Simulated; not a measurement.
# Er2Cl2O4H4, a composed functional: a self-consistent calculation at fixed positions

Program: an electronic-structure code (development build), plane waves with its own PAW datasets. The cell matches entry 4315696 of the Crystallography Open Database, at 0.993 times its volume per atom.

## Input

Lengths are in Å, energies in eV and positions fractional. Keys for the starting density, mixing and convergence are left out.

```yaml
crystal:
  lattice:
    - [6.224341, 0.0, 0.0]
    - [0.0, 3.600022, 0.0]
    - [-1.851101, 0.0, 6.33973]
  atoms:
    - { symbol: Er, position: [0.28392, 0.25, 0.11139] }
    - { symbol: Er, position: [0.71608, 0.75, 0.88861] }
    - { symbol: Cl, position: [0.2312, 0.75, 0.4264] }
    - { symbol: Cl, position: [0.7688, 0.25, 0.5736] }
    - { symbol: O, position: [0.1063, 0.75, 0.9087] }
    - { symbol: O, position: [0.8937, 0.25, 0.0913] }
    - { symbol: H, position: [0.1304, 0.75, 0.7686] }
    - { symbol: H, position: [0.8696, 0.25, 0.2314] }
    - { symbol: O, position: [0.5479, 0.75, 0.1612] }
    - { symbol: O, position: [0.4521, 0.25, 0.8388] }
    - { symbol: H, position: [0.6557, 0.75, 0.301] }
    - { symbol: H, position: [0.3443, 0.25, 0.699] }
kpoints:
  mp_grid: { grid: [3, 5, 3], shift: [0.5, 0.5, 0.0] }
magnetization:
  spin_polarized: false
scf:
  occupations: { method: gaussian, width: 0.0112 }
  lower_state_search: "off"
hamiltonian:
  pseudopotentials: { kind: paw }
  xc:
    exchange: { pbe: { weight: 1.0, kappa: 1.28, mu: 0.2086 } }
    correlation: lyp
total_charge: 1
basis:
  ecutwfc: 420
```

## Result

- Free energy: -28658.5849 eV per cell, -2388.2154 eV per atom (its zero depends on the PAW datasets)
- Energy extrapolated to zero smearing: -28658.5833 eV per cell
- Valence electrons: 85
- k-points at the start of the run: 15
- Spin: not polarised

Electrons near each atom are the smooth valence density's integral over a sphere (radii in Å: Er 1.40, Cl 1.28, O 0.95, H 0.66). The spheres may overlap, only waves up to 11 Å⁻¹ are summed, and the values aren't ionic charges.

| Atom | Electrons |
|---|---|
| Er 1 | 19.82 |
| Er 2 | 19.82 |
| Cl 3 | 6.14 |
| Cl 4 | 6.14 |
| O 5 | 5.83 |
| O 6 | 5.83 |
| H 7 | 1.02 |
| H 8 | 1.02 |
| O 9 | 5.82 |
| O 10 | 5.82 |
| H 11 | 1.02 |
| H 12 | 1.02 |

Long-wave Fourier components of the smooth valence density, as its integral over the cell times exp(-iG·r), in electrons:

| h k l | d, Å | Re | Im |
|---|---|---|---|
| 0 0 1 | 6.340 | 34.2 | 0.00 |
| 1 0 0 | 5.975 | -8.40 | 0.00 |
| 1 0 -1 | 5.124 | 14.3 | 0.00 |
| 1 0 1 | 3.844 | -21.5 | 0.00 |
| 1 0 -2 | 3.195 | 21.5 | 0.00 |
| 0 0 2 | 3.170 | 7.53 | 0.00 |
| 0 1 1 | 3.131 | -12.9 | 0.00 |
| 0 1 -1 | 3.131 | 12.9 | 0.00 |
| 1 1 0 | 3.083 | -18.5 | 0.00 |
| 1 -1 0 | 3.083 | 18.5 | 0.00 |
| 2 0 -1 | 3.052 | -15.8 | 0.00 |
| 2 0 0 | 2.987 | -23.9 | 0.00 |
| 1 1 -1 | 2.946 | -15.7 | 0.00 |
| 1 -1 -1 | 2.946 | 15.7 | 0.00 |

This state isn't known to be the ground state.
